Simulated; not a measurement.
# P2Pd2Y, PBE: a self-consistent calculation at fixed positions

Program: an electronic-structure code (development build), plane waves with its own PAW datasets. The cell is a known structure type with other elements put in, at an estimated volume. It was generated, and needn't be a real material.

## Input

Lengths are in Å, energies in eV and positions fractional. Keys for the starting density, mixing and convergence are left out.

```yaml
crystal:
  lattice:
    - [0.0, 3.999376, 0.0]
    - [3.999376, 0.0, 0.0]
    - [1.999688, 1.999688, -4.835732]
  atoms:
    - { symbol: P, position: [0.375, 0.375, 0.25] }
    - { symbol: P, position: [0.625, 0.625, 0.75] }
    - { symbol: Pd, position: [0.75, 0.25, 0.5] }
    - { symbol: Pd, position: [0.25, 0.75, 0.5] }
    - { symbol: "Y", position: [0.0, 0.0, 0.0] }
kpoints:
  mp_grid: { grid: [5, 5, 4], shift: [0.0, 0.0, 0.0] }
magnetization:
  spin_polarized: false
scf:
  occupations: { method: fermi_dirac, width: 0.0704 }
  lower_state_search: "off"
hamiltonian:
  pseudopotentials: { kind: paw }
  xc: pbe
basis:
  ecutwfc: 420
```

## Result

- Free energy: -19309.8206 eV per cell, -3861.9641 eV per atom (its zero depends on the PAW datasets)
- Energy extrapolated to zero smearing: -19309.8088 eV per cell
- Valence electrons: 57
- k-points at the start of the run: 33
- Spin: not polarised

Electrons near each atom are the smooth valence density's integral over a sphere (radii in Å: P 1.39, Pd 1.40, Y 1.40). The spheres may overlap, only waves up to 11 Å⁻¹ are summed, and the values aren't ionic charges.

| Atom | Electrons |
|---|---|
| P 1 | 5.16 |
| P 2 | 5.16 |
| Pd 3 | 17.88 |
| Pd 4 | 17.88 |
| Y 5 | 8.92 |

Long-wave Fourier components of the smooth valence density, as its integral over the cell times exp(-iG·r), in electrons:

| h k l | d, Å | Re | Im |
|---|---|---|---|
| 0 0 1 | 4.836 | -22.2 | 0.00 |
| 0 1 0 | 3.696 | 2.88 | 0.00 |
| 0 1 1 | 3.696 | 2.88 | 0.00 |
| 1 0 0 | 3.696 | 2.88 | 0.00 |
| 1 0 1 | 3.696 | 2.88 | 0.00 |
| 1 1 1 | 2.828 | -14.3 | 0.00 |
| 1 -1 0 | 2.828 | -14.3 | 0.00 |
| 0 1 2 | 2.510 | 5.67 | 0.00 |
| 0 1 -1 | 2.510 | 5.66 | 0.00 |
| 1 0 2 | 2.510 | 5.67 | 0.00 |
| 1 0 -1 | 2.510 | 5.66 | 0.00 |
| 1 1 0 | 2.441 | 23.2 | 0.00 |
| 1 1 2 | 2.441 | 23.2 | 0.00 |
| 1 -1 1 | 2.441 | 23.2 | 0.00 |

This state isn't known to be the ground state.
